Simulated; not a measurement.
# Ag6Se4Cu2, PBE with spin-orbit coupling: a self-consistent calculation at fixed positions

Program: an electronic-structure code (development build), plane waves with its own PAW datasets. The cell is a known structure type with other elements put in, at an estimated volume. It was generated, and needn't be a real material.

## Input

Lengths are in Å, energies in eV and positions fractional. Keys for the starting density, mixing and convergence are left out.

```yaml
crystal:
  lattice:
    - [0.0, 4.133976, 0.0]
    - [7.811122, -2.066988, 0.0]
    - [3.367544, 0.0, -7.592135]
  atoms:
    - { symbol: Ag, position: [0.0568, 0.1136, 0.601] }
    - { symbol: Ag, position: [0.9432, 0.8864, 0.399] }
    - { symbol: Se, position: [0.5192, 0.0384, 0.7801] }
    - { symbol: Se, position: [0.4808, 0.9616, 0.2199] }
    - { symbol: Ag, position: [0.5922, 0.1844, 0.3559] }
    - { symbol: Ag, position: [0.4078, 0.8156, 0.6441] }
    - { symbol: Ag, position: [0.6891, 0.3782, 0.5587] }
    - { symbol: Ag, position: [0.3109, 0.6218, 0.4413] }
    - { symbol: Se, position: [0.1993, 0.3986, 0.3029] }
    - { symbol: Se, position: [0.8007, 0.6014, 0.6971] }
    - { symbol: Cu, position: [0.1358, 0.2716, 0.9531] }
    - { symbol: Cu, position: [0.8642, 0.7284, 0.0469] }
kpoints:
  mp_grid: { grid: [5, 3, 3], shift: [0.5, 0.5, 0.0] }
magnetization:
  noncollinear: true
  spin_orbit: true
scf:
  occupations: { method: fermi_dirac, width: 0.0199 }
hamiltonian:
  pseudopotentials: { kind: paw_fr }
  xc: pbe
basis:
  ecutwfc: 420
```

## Result

- Free energy: -80680.0690 eV per cell, -6723.3391 eV per atom (its zero depends on the PAW datasets)
- Energy extrapolated to zero smearing: -80680.0687 eV per cell
- Valence electrons: 216
- k-points at the start of the run: 23
- Spin: spinor wavefunctions, with every site's spin moment under 0.01 μB

Electrons near each atom are the smooth valence density's integral over a sphere (radii in Å: Ag 1.40, Se 1.40, Cu 1.40). The spheres may overlap, only waves up to 11 Å⁻¹ are summed, and the values aren't ionic charges.

| Atom | Electrons |
|---|---|
| Ag 1 | 18.36 |
| Ag 2 | 18.36 |
| Se 3 | 15.22 |
| Se 4 | 15.22 |
| Ag 5 | 18.32 |
| Ag 6 | 18.32 |
| Ag 7 | 18.31 |
| Ag 8 | 18.31 |
| Se 9 | 15.15 |
| Se 10 | 15.15 |
| Cu 11 | 17.81 |
| Cu 12 | 17.81 |

Long-wave Fourier components of the smooth valence density, as its integral over the cell times exp(-iG·r), in electrons:

| h k l | d, Å | Re | Im |
|---|---|---|---|
| 0 0 1 | 7.592 | -52.7 | 0.00 |
| 0 1 0 | 7.140 | 15.3 | 0.00 |
| 0 1 1 | 6.741 | -0.15 | 0.00 |
| 0 1 -1 | 4.389 | 3.40 | 0.00 |
| 0 1 2 | 4.114 | 0.78 | 0.00 |
| 1 0 0 | 3.971 | -4.14 | 0.00 |
| 1 -1 0 | 3.971 | -4.14 | 0.00 |
| 0 2 1 | 3.896 | 1.34 | 0.00 |
| 0 0 2 | 3.796 | 7.14 | 0.00 |
| 1 0 1 | 3.694 | 6.66 | 0.00 |
| 1 -1 -1 | 3.694 | 6.66 | 0.00 |
| 0 2 0 | 3.570 | -15.6 | 0.00 |
| 0 2 2 | 3.371 | -44.8 | 0.00 |
| 1 0 -1 | 3.366 | 24.2 | 0.00 |

This state isn't known to be the ground state.
